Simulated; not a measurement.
# Pb3Au, PBEsol: a self-consistent calculation at fixed positions

Program: an electronic-structure code (development build), plane waves with its own PAW datasets. The cell is a known structure type with other elements put in, then strained and with its atoms displaced. It was generated, and needn't be a real material.

## Input

Lengths are in Å, energies in eV and positions fractional. Keys for the starting density, mixing and convergence are left out.

```yaml
crystal:
  lattice:
    - [4.994085, 0.063318, 0.100964]
    - [0.063318, 4.903537, -0.050149]
    - [0.100964, -0.050149, 4.823479]
  atoms:
    - { symbol: Pb, position: [0.986699, 0.47636, 0.513293] }
    - { symbol: Pb, position: [0.515377, 0.96419, 0.541811] }
    - { symbol: Pb, position: [0.49606, 0.52043, 0.994974] }
    - { symbol: Au, position: [0.041134, 0.957896, 0.039209] }
kpoints:
  mp_grid: { grid: [4, 4, 4], shift: [0.0, 0.0, 0.0] }
magnetization:
  spin_polarized: false
scf:
  occupations: { method: fermi_dirac }
  lower_state_search: "off"
hamiltonian:
  pseudopotentials: { kind: paw }
  xc: pbesol
basis:
  ecutwfc: 420
```

## Result

- Free energy: -48271.3073 eV per cell, -12067.8268 eV per atom (its zero depends on the PAW datasets)
- Energy extrapolated to zero smearing: -48271.2566 eV per cell
- Valence electrons: 61
- k-points at the start of the run: 36
- Spin: not polarised

Electrons near each atom are the smooth valence density's integral over a sphere (radii in Å: Pb 1.40, Au 1.40). The spheres may overlap, only waves up to 11 Å⁻¹ are summed, and the values aren't ionic charges.

| Atom | Electrons |
|---|---|
| Pb 1 | 11.91 |
| Pb 2 | 11.94 |
| Pb 3 | 11.95 |
| Au 4 | 17.66 |

Long-wave Fourier components of the smooth valence density, as its integral over the cell times exp(-iG·r), in electrons:

| h k l | d, Å | Re | Im |
|---|---|---|---|
| 1 0 0 | 4.990 | 4.47 | -2.37 |
| 0 1 0 | 4.902 | 4.39 | 6.28 |
| 0 0 1 | 4.820 | 4.92 | 0.17 |
| 1 1 0 | 3.543 | 4.94 | -3.92 |
| 1 0 1 | 3.541 | 2.48 | -10.0 |
| 0 1 -1 | 3.474 | 3.84 | 5.77 |
| 1 -1 0 | 3.452 | 3.23 | -2.04 |
| 0 1 1 | 3.400 | 4.61 | 1.90 |
| 1 0 -1 | 3.397 | 4.60 | -0.11 |
| 1 1 1 | 2.874 | 32.1 | -3.09 |
| 1 -1 1 | 2.866 | 27.9 | -11.5 |
| 1 1 -1 | 2.836 | 30.8 | 6.67 |
| 1 -1 -1 | 2.750 | 30.5 | -2.42 |
| 2 0 0 | 2.495 | 26.2 | -4.68 |

This state isn't known to be the ground state.
